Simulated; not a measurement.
# Gd2PdSn4Al6, r2SCAN: a self-consistent calculation at fixed positions

Program: an electronic-structure code (development build), plane waves with its own PAW datasets. The cell is a known structure type with other elements put in, at an estimated volume. It was generated, and needn't be a real material.

## Input

Lengths are in Å, energies in eV and positions fractional. Keys for the starting density, mixing and convergence are left out.

```yaml
crystal:
  lattice:
    - [4.402155, 0.0, 0.0]
    - [-2.201078, 3.812381, 0.0]
    - [-2.201078, 1.27079, 17.996557]
  atoms:
    - { symbol: Gd, position: [0.4336, 0.5664, 0.3009] }
    - { symbol: Gd, position: [0.5664, 0.4336, 0.6991] }
    - { symbol: Pd, position: [0.0, 0.0, 0.0] }
    - { symbol: Sn, position: [0.13524, 0.86476, 0.40572] }
    - { symbol: Sn, position: [0.86476, 0.13524, 0.59428] }
    - { symbol: Sn, position: [0.7335, 0.2665, 0.2004] }
    - { symbol: Sn, position: [0.2665, 0.7335, 0.7996] }
    - { symbol: Al, position: [0.8149, 0.1851, 0.4446] }
    - { symbol: Al, position: [0.1851, 0.8149, 0.5554] }
    - { symbol: Al, position: [0.68168, 0.31832, 0.04494] }
    - { symbol: Al, position: [0.31832, 0.68168, 0.95506] }
    - { symbol: Al, position: [0.04966, 0.95034, 0.14898] }
    - { symbol: Al, position: [0.95034, 0.04966, 0.85102] }
kpoints:
  mp_grid: { grid: [5, 5, 1], shift: [0.5, 0.5, 0.5] }
magnetization:
  spin_polarized: false
scf:
  occupations: { method: fermi_dirac, width: 0.0136 }
  lower_state_search: standard
hamiltonian:
  pseudopotentials: { kind: paw }
  xc: r2scan
basis:
  ecutwfc: 500
```

## Result

- Free energy: -53063.9737 eV per cell, -4081.8441 eV per atom (its zero depends on the PAW datasets)
- Energy extrapolated to zero smearing: -53063.9713 eV per cell
- Valence electrons: 128
- k-points at the start of the run: 13 (the crystal's symmetry wasn't imposed)
- Spin: not polarised

Electrons near each atom are the smooth valence density's integral over a sphere (radii in Å: Gd 1.40, Pd 1.40, Sn 1.40, Al 1.40). The spheres may overlap, only waves up to 11 Å⁻¹ are summed, and the values aren't ionic charges.

| Atom | Electrons |
|---|---|
| Gd 1 | 15.87 |
| Gd 2 | 15.87 |
| Pd 3 | 17.46 |
| Sn 4 | 12.61 |
| Sn 5 | 12.61 |
| Sn 6 | 12.54 |
| Sn 7 | 12.54 |
| Al 8 | 2.10 |
| Al 9 | 2.10 |
| Al 10 | 1.94 |
| Al 11 | 1.94 |
| Al 12 | 1.99 |
| Al 13 | 1.99 |

Long-wave Fourier components of the smooth valence density, as its integral over the cell times exp(-iG·r), in electrons:

| h k l | d, Å | Re | Im |
|---|---|---|---|
| 0 0 1 | 17.997 | -4.18 | 0.00 |
| 0 0 2 | 8.998 | -14.4 | 0.00 |
| 0 0 3 | 5.999 | 23.7 | 0.00 |
| 0 0 4 | 4.499 | 13.4 | 0.00 |
| 0 1 0 | 3.803 | 3.73 | 0.00 |
| 1 -1 -1 | 3.803 | 3.72 | 0.00 |
| 1 0 0 | 3.803 | 3.73 | 0.00 |
| 0 1 1 | 3.775 | 7.62 | 0.00 |
| 1 -1 0 | 3.775 | 7.59 | 0.00 |
| 1 0 -1 | 3.775 | 7.62 | 0.00 |
| 0 1 -1 | 3.669 | 10.2 | 0.00 |
| 1 -1 -2 | 3.669 | 10.2 | 0.00 |
| 1 0 1 | 3.669 | 10.2 | 0.00 |
| 0 0 5 | 3.599 | 27.1 | 0.00 |

This state isn't known to be the ground state.
